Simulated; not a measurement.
# Sr2SnH2Ga2, PBE: a self-consistent calculation at fixed positions

Program: an electronic-structure code (development build), plane waves with its own PAW datasets. The cell is a crystal's, with a point defect. It was generated, and needn't be a real material.

## Input

Lengths are in Å, energies in eV and positions fractional. Keys for the starting density, mixing and convergence are left out.

```yaml
crystal:
  lattice:
    - [6.509059, 3.765715, 0.004554]
    - [-2.174295, 3.773698, 0.008211]
    - [-0.002117, 0.009756, 5.040818]
  atoms:
    - { symbol: Sr, position: [0.004124, 0.977902, 0.991554] }
    - { symbol: Sr, position: [0.497876, 0.496303, 0.987844] }
    - { symbol: Sn, position: [0.173435, 0.477964, 0.44339] }
    - { symbol: H, position: [0.338268, 0.975929, 0.938784] }
    - { symbol: H, position: [0.836407, 0.468015, 0.94733] }
    - { symbol: Ga, position: [0.317125, 0.998556, 0.600187] }
    - { symbol: Ga, position: [0.837605, 0.493225, 0.591734] }
kpoints:
  mp_grid: { grid: [3, 4, 4], shift: [0.0, 0.0, 0.0] }
magnetization:
  spin_polarized: true
scf:
  occupations: { method: tetrahedron }
hamiltonian:
  pseudopotentials: { kind: paw }
  xc: pbe
total_charge: -1
basis:
  ecutwfc: 420
```

## Result

- Free energy: -20704.1233 eV per cell, -2957.7319 eV per atom (its zero depends on the PAW datasets)
- Valence electrons: 63
- k-points at the start of the run: 26
- Spin: collinear, with every site's spin moment under 0.01 μB

Electrons near each atom are the smooth valence density's integral over a sphere (radii in Å: Sr 1.40, Sn 1.40, H 0.66, Ga 1.40). The spheres may overlap, only waves up to 11 Å⁻¹ are summed, and the values aren't ionic charges.

| Atom | Electrons |
|---|---|
| Sr 1 | 8.11 |
| Sr 2 | 8.07 |
| Sn 3 | 12.56 |
| H 4 | 0.68 |
| H 5 | 0.66 |
| Ga 6 | 12.30 |
| Ga 7 | 12.04 |

Long-wave Fourier components of the smooth valence density, as its integral over the cell times exp(-iG·r), in electrons:

| h k l | d, Å | Re | Im |
|---|---|---|---|
| 1 0 0 | 7.520 | 7.23 | -12.3 |
| 0 0 1 | 5.041 | -13.3 | 10.4 |
| 0 1 0 | 4.355 | -10.5 | -1.10 |
| 1 0 1 | 4.189 | -7.95 | 7.07 |
| 1 0 -1 | 4.185 | -3.02 | 9.84 |
| 1 1 0 | 3.772 | -3.72 | -10.9 |
| 1 -1 0 | 3.766 | -2.80 | -10.7 |
| 2 0 0 | 3.760 | -6.09 | 9.90 |
| 0 1 1 | 3.302 | 8.03 | 5.44 |
| 0 1 -1 | 3.289 | 8.60 | -1.54 |
| 1 1 1 | 3.026 | 31.9 | 4.08 |
| 1 -1 -1 | 3.021 | 6.16 | 7.64 |
| 2 0 1 | 3.016 | 10.2 | -8.60 |
| 1 1 -1 | 3.014 | 7.92 | 8.99 |

This state isn't known to be the ground state.
